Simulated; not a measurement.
# VP, PBE: a self-consistent calculation at fixed positions

Program: an electronic-structure code (development build), plane waves with its own PAW datasets. The cell is a known structure type with other elements put in, at an estimated volume. It was generated, and needn't be a real material.

## Input

Lengths are in Å, energies in eV and positions fractional. Keys for the starting density, mixing and convergence are left out.

```yaml
crystal:
  lattice:
    - [0.0, 2.74058255, 2.74058255]
    - [2.74058255, 0.0, 2.74058255]
    - [2.74058255, 2.74058255, 0.0]
  atoms:
    - { symbol: V, position: [0.0, 0.0, 0.0], spin: 2.0 }
    - { symbol: P, position: [0.25, 0.25, 0.25] }
kpoints:
  mp_grid: { grid: [6, 6, 6], shift: [0.0, 0.0, 0.0] }
magnetization:
  spin_polarized: true
scf:
  occupations: { method: fermi_dirac, width: 0.0298 }
hamiltonian:
  pseudopotentials: { kind: paw }
  xc: pbe
basis:
  ecutwfc: 420
```

## Result

- Free energy: -3668.2520 eV per cell, -1834.1260 eV per atom (its zero depends on the PAW datasets)
- Energy extrapolated to zero smearing: -3668.2506 eV per cell
- Valence electrons: 18
- k-points at the start of the run: 16
- Spin: collinear
- Total spin moment of the cell: about 2.0 μB

Electrons near each atom are the smooth valence density's integral over a sphere (radii in Å: V 1.40, P 1.39). The spheres may overlap, only waves up to 11 Å⁻¹ are summed, and the values aren't ionic charges. The spin moments are the program's own, from other spheres that don't overlap.

| Atom | Electrons | Spin moment, μB |
|---|---|---|
| V 1 | 12.18 | 1.69 |
| P 2 | 4.79 | -0.12 |

Long-wave Fourier components of the smooth valence density, as the integral over the cell of the density times exp(-iG·r), in electrons:

| h k l | d, Å | Re | Im |
|---|---|---|---|
| 0 0 1 | 3.165 | 8.60 | -2.07 |
| 0 1 0 | 3.165 | 8.60 | -2.07 |
| 1 0 0 | 3.165 | 8.60 | -2.07 |
| 1 1 1 | 3.165 | 8.60 | 2.07 |
| 0 1 1 | 2.741 | 6.35 | 0.00 |
| 1 0 1 | 2.741 | 6.35 | 0.00 |
| 1 1 0 | 2.741 | 6.35 | 0.00 |
| 0 1 -1 | 1.938 | 5.78 | 0.00 |
| 1 0 -1 | 1.938 | 5.78 | 0.00 |
| 1 1 2 | 1.938 | 5.78 | 0.00 |
| 1 2 1 | 1.938 | 5.78 | 0.00 |
| 1 -1 0 | 1.938 | 5.78 | 0.00 |
| 2 1 1 | 1.938 | 5.78 | 0.00 |
| 0 1 2 | 1.653 | 4.43 | -0.15 |

This state isn't known to be the ground state.
